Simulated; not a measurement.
# In8Cl4N4, a composed functional: a self-consistent calculation at fixed positions

Program: an electronic-structure code (development build), plane waves with its own PAW datasets. The cell is a known structure type with other elements put in, at an estimated volume. It was generated, and needn't be a real material.

## Input

Lengths are in Å, energies in eV and positions fractional. Keys for the starting density, mixing and convergence are left out.

```yaml
crystal:
  lattice:
    - [6.5191, 0.0, 0.0]
    - [-3.25955, 5.645708, 0.0]
    - [0.0, 0.0, 11.038357]
  atoms:
    - { symbol: In, position: [0.3333, 0.6667, 0.25] }
    - { symbol: In, position: [0.6666, 0.3333, 0.75] }
    - { symbol: In, position: [0.5, 0.0, 0.0] }
    - { symbol: In, position: [0.5, 0.5, 0.5] }
    - { symbol: In, position: [0.0, 0.5, 0.0] }
    - { symbol: In, position: [0.5, 0.0, 0.5] }
    - { symbol: In, position: [0.5, 0.5, 0.0] }
    - { symbol: In, position: [0.0, 0.5, 0.5] }
    - { symbol: Cl, position: [0.0, 0.0, 0.0] }
    - { symbol: Cl, position: [0.0, 0.0, 0.5] }
    - { symbol: "N", position: [0.3333, 0.6667, 0.0625] }
    - { symbol: "N", position: [0.6666, 0.3333, 0.5625] }
    - { symbol: "N", position: [0.3333, 0.6667, 0.4375] }
    - { symbol: "N", position: [0.6667, 0.3334, 0.9375] }
    - { symbol: Cl, position: [0.3333, 0.6667, 0.75] }
    - { symbol: Cl, position: [0.6666, 0.3333, 0.25] }
kpoints:
  mp_grid: { grid: [3, 3, 2], shift: [0.0, 0.0, 0.5] }
magnetization:
  spin_polarized: false
scf:
  occupations: { method: fermi_dirac, width: 0.0113 }
  lower_state_search: "off"
hamiltonian:
  pseudopotentials: { kind: paw }
  xc: { exchange: { pbe: 0.51, slater: 0.49 }, correlation: lyp }
basis:
  ecutwfc: 420
```

## Result

- Free energy: -49701.5339 eV per cell, -3106.3459 eV per atom (its zero depends on the PAW datasets)
- Energy extrapolated to zero smearing: -49701.5311 eV per cell
- Valence electrons: 152
- k-points at the start of the run: 9
- Spin: not polarised

Electrons near each atom are the smooth valence density's integral over a sphere (radii in Å: In 1.40, Cl 1.28, N 1.02). The spheres may overlap, only waves up to 11 Å⁻¹ are summed, and the values aren't ionic charges.

| Atom | Electrons |
|---|---|
| In 1 | 11.61 |
| In 2 | 11.61 |
| In 3 | 11.73 |
| In 4 | 11.72 |
| In 5 | 11.72 |
| In 6 | 11.73 |
| In 7 | 11.72 |
| In 8 | 11.72 |
| Cl 9 | 6.10 |
| Cl 10 | 6.10 |
| N 11 | 5.03 |
| N 12 | 5.03 |
| N 13 | 5.03 |
| N 14 | 5.03 |
| Cl 15 | 6.10 |
| Cl 16 | 6.10 |

Long-wave Fourier components of the smooth valence density, as its integral over the cell times exp(-iG·r), in electrons:

| h k l | d, Å | Re | Im |
|---|---|---|---|
| 0 1 0 | 5.646 | -35.4 | 0.00 |
| 1 0 0 | 5.646 | -35.4 | -0.01 |
| 1 -1 0 | 5.646 | -35.4 | -0.01 |
| 0 0 2 | 5.519 | 55.2 | 0.00 |
| 0 1 1 | 5.026 | 14.1 | 0.00 |
| 0 1 -1 | 5.026 | -14.1 | 0.00 |
| 1 0 1 | 5.026 | -14.1 | 0.00 |
| 1 0 -1 | 5.026 | 14.1 | 0.00 |
| 1 -1 1 | 5.026 | 14.1 | 0.00 |
| 1 -1 -1 | 5.026 | -14.1 | 0.00 |
| 0 1 2 | 3.947 | -0.70 | 0.00 |
| 0 1 -2 | 3.947 | -0.70 | 0.00 |
| 1 0 2 | 3.947 | -0.69 | 0.01 |
| 1 0 -2 | 3.947 | -0.69 | 0.00 |

This state isn't known to be the ground state.
